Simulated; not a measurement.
# Tm2Ga2Pb4, PBE: a self-consistent calculation at fixed positions

Program: an electronic-structure code (development build), plane waves with its own PAW datasets. The cell is a known structure type with other elements put in, at an estimated volume. It was generated, and needn't be a real material.

## Input

Lengths are in Å, energies in eV and positions fractional. Keys for the starting density, mixing and convergence are left out.

```yaml
crystal:
  lattice:
    - [4.29557622, 0.0, 0.0]
    - [2.14778761, -11.01285286, 0.0]
    - [0.0, 0.0, -4.31870538]
  atoms:
    - { symbol: Tm, position: [0.13863, 0.72274, 0.75], spin: 2.0 }
    - { symbol: Tm, position: [0.86137, 0.27726, 0.25], spin: 2.0 }
    - { symbol: Ga, position: [0.1538, 0.0, 0.0] }
    - { symbol: Ga, position: [0.8462, 0.0, 0.5] }
    - { symbol: Pb, position: [0.40698, 0.18604, 0.75] }
    - { symbol: Pb, position: [0.59302, 0.81396, 0.25] }
    - { symbol: Pb, position: [0.75016, 0.49968, 0.75] }
    - { symbol: Pb, position: [0.24984, 0.50032, 0.25] }
kpoints:
  mp_grid: { grid: [4, 2, 4], shift: [0.0, 0.5, 0.0] }
magnetization:
  spin_polarized: true
scf:
  occupations: { method: gaussian, width: 0.0657 }
hamiltonian:
  pseudopotentials: { kind: paw }
  xc: pbe
basis:
  ecutwfc: 420
```

## Result

- Free energy: -81015.1899 eV per cell, -10126.8987 eV per atom (its zero depends on the PAW datasets)
- Energy extrapolated to zero smearing: -81015.1712 eV per cell
- Valence electrons: 128
- k-points at the start of the run: 12
- Spin: collinear
- Total spin moment of the cell: about 2.6 μB

Electrons near each atom are the smooth valence density's integral over a sphere (radii in Å: Tm 1.40, Ga 1.40, Pb 1.40). The spheres may overlap, only waves up to 11 Å⁻¹ are summed, and the values aren't ionic charges. The spin moments are the program's own, from other spheres that don't overlap.

| Atom | Electrons | Spin moment, μB |
|---|---|---|
| Tm 1 | 20.85 | 1.32 |
| Tm 2 | 20.85 | 1.32 |
| Ga 3 | 12.08 | 0.00 |
| Ga 4 | 12.08 | 0.00 |
| Pb 5 | 12.14 | 0.00 |
| Pb 6 | 12.14 | 0.00 |
| Pb 7 | 12.18 | -0.01 |
| Pb 8 | 12.18 | -0.01 |

Long-wave Fourier components of the smooth valence density, as its integral over the cell times exp(-iG·r), in electrons:

| h k l | d, Å | Re | Im |
|---|---|---|---|
| 0 1 0 | 11.013 | 1.46 | 0.00 |
| 0 2 0 | 5.506 | -7.92 | 0.00 |
| 1 1 0 | 4.216 | 19.2 | 0.00 |
| 1 0 0 | 4.216 | 19.2 | 0.00 |
| 0 1 1 | 4.021 | -17.9 | -0.01 |
| 0 1 -1 | 4.021 | 17.9 | -0.01 |
| 1 2 0 | 3.708 | -15.5 | 0.00 |
| 1 -1 0 | 3.708 | -15.5 | 0.00 |
| 0 3 0 | 3.671 | 2.50 | 0.00 |
| 0 2 1 | 3.398 | 23.3 | 0.01 |
| 0 2 -1 | 3.398 | -23.3 | 0.01 |
| 1 -2 0 | 3.075 | 14.4 | 0.00 |
| 1 3 0 | 3.075 | 14.4 | 0.00 |
| 1 1 1 | 3.017 | -17.3 | -15.0 |

A later search on this cell and these settings reached a state 2.6 meV per atom lower, so the state above isn't the ground state. An open f shell has many self-consistent states, and a run often ends in a higher one.
